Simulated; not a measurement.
# Te6Rb2Hf2Ag2, a composed functional: a self-consistent calculation at fixed positions

Program: an electronic-structure code (development build), plane waves with its own PAW datasets. The cell is strained, with displaced atoms. It was generated, and needn't be a real material.

## Input

Lengths are in Å, energies in eV and positions fractional. Keys for the starting density, mixing and convergence are left out.

```yaml
crystal:
  lattice:
    - [8.777095, -0.02569, 0.035729]
    - [-0.01204, 4.086679, 0.018675]
    - [-3.842938, 0.056165, 9.75333]
  atoms:
    - { symbol: Te, position: [0.093121, 0.762763, 0.858975] }
    - { symbol: Te, position: [0.900914, 0.267574, 0.135302] }
    - { symbol: Rb, position: [0.746456, 0.249389, 0.712664] }
    - { symbol: Rb, position: [0.248576, 0.743382, 0.294859] }
    - { symbol: Te, position: [0.455577, 0.259359, 0.131511] }
    - { symbol: Te, position: [0.538635, 0.739966, 0.874866] }
    - { symbol: Hf, position: [0.706074, 0.7916, 0.164066] }
    - { symbol: Hf, position: [0.303308, 0.239682, 0.833426] }
    - { symbol: Te, position: [0.72296, 0.718461, 0.424979] }
    - { symbol: Te, position: [0.266091, 0.243515, 0.555403] }
    - { symbol: Ag, position: [0.066951, 0.757303, 0.61032] }
    - { symbol: Ag, position: [0.917783, 0.257765, 0.386085] }
kpoints:
  mp_grid: { grid: [3, 5, 2], shift: [0.5, 0.0, 0.5] }
magnetization:
  spin_polarized: false
scf:
  occupations: { method: fermi_dirac }
  lower_state_search: "off"
hamiltonian:
  pseudopotentials: { kind: paw }
  xc: { exchange: pbe, correlation: pbe }
basis:
  ecutwfc: 420
```

## Result

- Free energy: -95046.1662 eV per cell, -7920.5139 eV per atom (its zero depends on the PAW datasets)
- Energy extrapolated to zero smearing: -95046.1497 eV per cell
- Valence electrons: 204
- k-points at the start of the run: 15
- Spin: not polarised

Electrons near each atom are the smooth valence density's integral over a sphere (radii in Å: Te 1.40, Rb 1.40, Hf 1.40, Ag 1.40). The spheres may overlap, only waves up to 11 Å⁻¹ are summed, and the values aren't ionic charges.

| Atom | Electrons |
|---|---|
| Te 1 | 14.32 |
| Te 2 | 14.35 |
| Rb 3 | 7.48 |
| Rb 4 | 7.50 |
| Te 5 | 14.26 |
| Te 6 | 14.32 |
| Hf 7 | 24.04 |
| Hf 8 | 23.96 |
| Te 9 | 14.26 |
| Te 10 | 14.22 |
| Ag 11 | 18.17 |
| Ag 12 | 18.21 |

Long-wave Fourier components of the smooth valence density, as its integral over the cell times exp(-iG·r), in electrons:

| h k l | d, Å | Re | Im |
|---|---|---|---|
| 0 0 1 | 9.769 | 6.05 | -1.80 |
| 1 0 0 | 8.179 | 8.87 | 1.73 |
| 1 0 -1 | 7.821 | -85.7 | 0.75 |
| 1 0 1 | 5.383 | 20.8 | 1.05 |
| 1 0 -2 | 5.083 | -11.4 | 0.72 |
| 0 0 2 | 4.884 | -15.0 | 2.33 |
| 2 0 -1 | 4.381 | -5.48 | -2.39 |
| 2 0 0 | 4.090 | -20.9 | 2.83 |
| 0 1 0 | 4.087 | 2.77 | -0.83 |
| 2 0 -2 | 3.911 | 17.3 | 0.08 |
| 0 1 1 | 3.782 | 4.13 | 0.88 |
| 0 1 -1 | 3.758 | 3.25 | -0.34 |
| 1 -1 0 | 3.659 | 27.5 | -1.96 |
| 1 1 0 | 3.652 | -28.4 | 1.02 |

This state isn't known to be the ground state.
